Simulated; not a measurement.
# ScHSiGa, PBE with spin-orbit coupling: a self-consistent calculation at fixed positions

Program: an electronic-structure code (development build), plane waves with its own PAW datasets. The cell is a known structure type with other elements put in, then strained and with its atoms displaced. It was generated, and needn't be a real material.

## Input

Lengths are in Å, energies in eV and positions fractional. Keys for the starting density, mixing and convergence are left out.

```yaml
crystal:
  lattice:
    - [3.830059, 0.010948, -0.028587]
    - [-1.905548, 3.302955, 0.005003]
    - [-0.035025, -0.013144, 4.818336]
  atoms:
    - { symbol: Sc, position: [0.994572, 0.978145, 0.012779] }
    - { symbol: H, position: [0.643503, 0.309515, 0.892847] }
    - { symbol: Si, position: [0.333933, 0.632011, 0.464183] }
    - { symbol: Ga, position: [0.652719, 0.349306, 0.540187] }
kpoints:
  mp_grid: { grid: [5, 5, 4], shift: [0.0, 0.5, 0.0] }
magnetization:
  noncollinear: true
  spin_orbit: true
scf:
  occupations: { method: fermi_dirac }
hamiltonian:
  pseudopotentials: { kind: paw_fr }
  xc: pbe
basis:
  ecutwfc: 420
```

## Result

- Free energy: -6570.2165 eV per cell, -1642.5541 eV per atom (its zero depends on the PAW datasets)
- Energy extrapolated to zero smearing: -6570.1814 eV per cell
- Valence electrons: 29
- k-points at the start of the run: 51
- Spin: spinor wavefunctions, with every site's spin moment under 0.01 μB

Electrons near each atom are the smooth valence density's integral over a sphere (radii in Å: Sc 1.40, H 0.66, Si 1.40, Ga 1.40). The spheres may overlap, only waves up to 11 Å⁻¹ are summed, and the values aren't ionic charges.

| Atom | Electrons |
|---|---|
| Sc 1 | 9.35 |
| H 2 | 0.68 |
| Si 3 | 3.80 |
| Ga 4 | 12.79 |

Long-wave Fourier components of the smooth valence density, as its integral over the cell times exp(-iG·r), in electrons:

| h k l | d, Å | Re | Im |
|---|---|---|---|
| 0 0 1 | 4.818 | -3.99 | 2.02 |
| 1 0 0 | 3.323 | 0.06 | 7.40 |
| 0 1 0 | 3.308 | -0.17 | -6.46 |
| 1 -1 0 | 3.306 | 2.78 | -8.99 |
| 1 0 -1 | 2.755 | 12.9 | -3.73 |
| 1 -1 -1 | 2.739 | 5.94 | 7.40 |
| 0 1 -1 | 2.734 | 8.66 | 8.25 |
| 0 1 1 | 2.720 | 13.2 | 4.78 |
| 1 0 1 | 2.716 | 8.38 | -7.39 |
| 1 -1 1 | 2.714 | 10.8 | 4.80 |
| 0 0 2 | 2.409 | 12.6 | -3.98 |
| 1 0 -2 | 1.965 | -1.90 | 4.12 |
| 1 -1 -2 | 1.956 | 4.74 | -6.34 |
| 0 1 -2 | 1.952 | 2.53 | -5.52 |

This state isn't known to be the ground state.
